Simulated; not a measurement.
# ZrO2Eu2, PBE +U with spin-orbit coupling: a self-consistent calculation at fixed positions

Program: an electronic-structure code (development build), plane waves with its own PAW datasets. The cell is a known structure type with other elements put in, at an estimated volume. It was generated, and needn't be a real material.

## Input

Lengths are in Å, energies in eV and positions fractional. Keys for the starting density, mixing and convergence are left out.

```yaml
crystal:
  lattice:
    - [0.0, 3.816402, 0.0]
    - [3.816402, 0.0, 0.0]
    - [1.908201, 1.908201, -6.037645]
  atoms:
    - { symbol: Zr, position: [0.0, 0.0, 0.0] }
    - { symbol: O, position: [0.25, 0.75, 0.5] }
    - { symbol: O, position: [0.75, 0.25, 0.5] }
    - { symbol: Eu, position: [0.33969, 0.33969, 0.32062], spin: 7, spin_axis: [0.25202, 0.86525, -0.43339] }
    - { symbol: Eu, position: [0.66031, 0.66031, 0.67938], spin: 7, spin_axis: [0.25202, 0.86525, -0.43339] }
kpoints:
  mp_grid: { grid: [5, 5, 3], shift: [0.5, 0.5, 0.0] }
magnetization:
  noncollinear: true
  spin_orbit: true
scf:
  occupations: { method: methfessel_paxton, width: 0.0327 }
hamiltonian:
  pseudopotentials: { kind: paw_fr }
  xc: pbe
  hubbard:
    sites: [{ species: Eu, l: f, u_eff: 3.08 }]
    projectors: all-electron-ortho-atomic
basis:
  ecutwfc: 420
```

## Result

- Free energy: -22871.2364 eV per cell, -4574.2473 eV per atom (its zero depends on the PAW datasets)
- Energy extrapolated to zero smearing: -22871.2363 eV per cell
- Valence electrons: 58
- k-points at the start of the run: 38
- Spin: spinor wavefunctions
- Total spin moment of the cell: about (-1.1, -1.3, -14.6) μB

Electrons near each atom are the smooth valence density's integral over a sphere (radii in Å: Zr 1.40, O 0.95, Eu 1.40). The spheres may overlap, only waves up to 11 Å⁻¹ are summed, and the values aren't ionic charges. The spin moments are the program's own, under a smooth weight round each atom that overlaps its neighbours', so an atom can show some of a neighbour's spin and they needn't add up to the total.

| Atom | Electrons | Spin moment (x, y, z), μB |
|---|---|---|
| Zr 1 | 9.95 | -0.04, -0.06, -0.69 |
| O 2 | 5.79 | -0.02, -0.03, -0.33 |
| O 3 | 5.79 | -0.02, -0.03, -0.33 |
| Eu 4 | 15.19 | -0.44, -0.56, -6.04 |
| Eu 5 | 15.19 | -0.44, -0.56, -6.04 |

Eigenvalues of the Hubbard occupation matrices (spin and orbital together):

- Eu 4 4f: 0.00 0.00 0.01 0.01 0.01 0.01 0.02 0.50 0.98 0.98 0.99 0.99 0.99 0.99
- Eu 5 4f: 0.00 0.00 0.01 0.01 0.01 0.01 0.02 0.50 0.98 0.98 0.99 0.99 0.99 0.99

Long-wave Fourier components of the smooth valence density, as its integral over the cell times exp(-iG·r), in electrons:

| h k l | d, Å | Re | Im |
|---|---|---|---|
| 0 0 1 | 6.038 | -13.8 | 0.00 |
| 0 1 0 | 3.639 | -5.02 | 0.00 |
| 0 1 1 | 3.639 | -5.02 | 0.00 |
| 1 0 0 | 3.639 | -5.02 | 0.00 |
| 1 0 1 | 3.639 | -5.02 | 0.00 |
| 0 0 2 | 3.019 | 3.04 | 0.00 |
| 0 1 2 | 2.769 | 23.2 | 0.00 |
| 0 1 -1 | 2.769 | 23.2 | 0.00 |
| 1 0 2 | 2.769 | 23.2 | 0.00 |
| 1 0 -1 | 2.769 | 23.2 | 0.00 |
| 1 1 1 | 2.699 | 14.1 | 0.00 |
| 1 -1 0 | 2.699 | 14.1 | 0.00 |
| 1 1 0 | 2.464 | 5.50 | 0.00 |
| 1 1 2 | 2.464 | 5.50 | 0.00 |

This state isn't known to be the ground state.
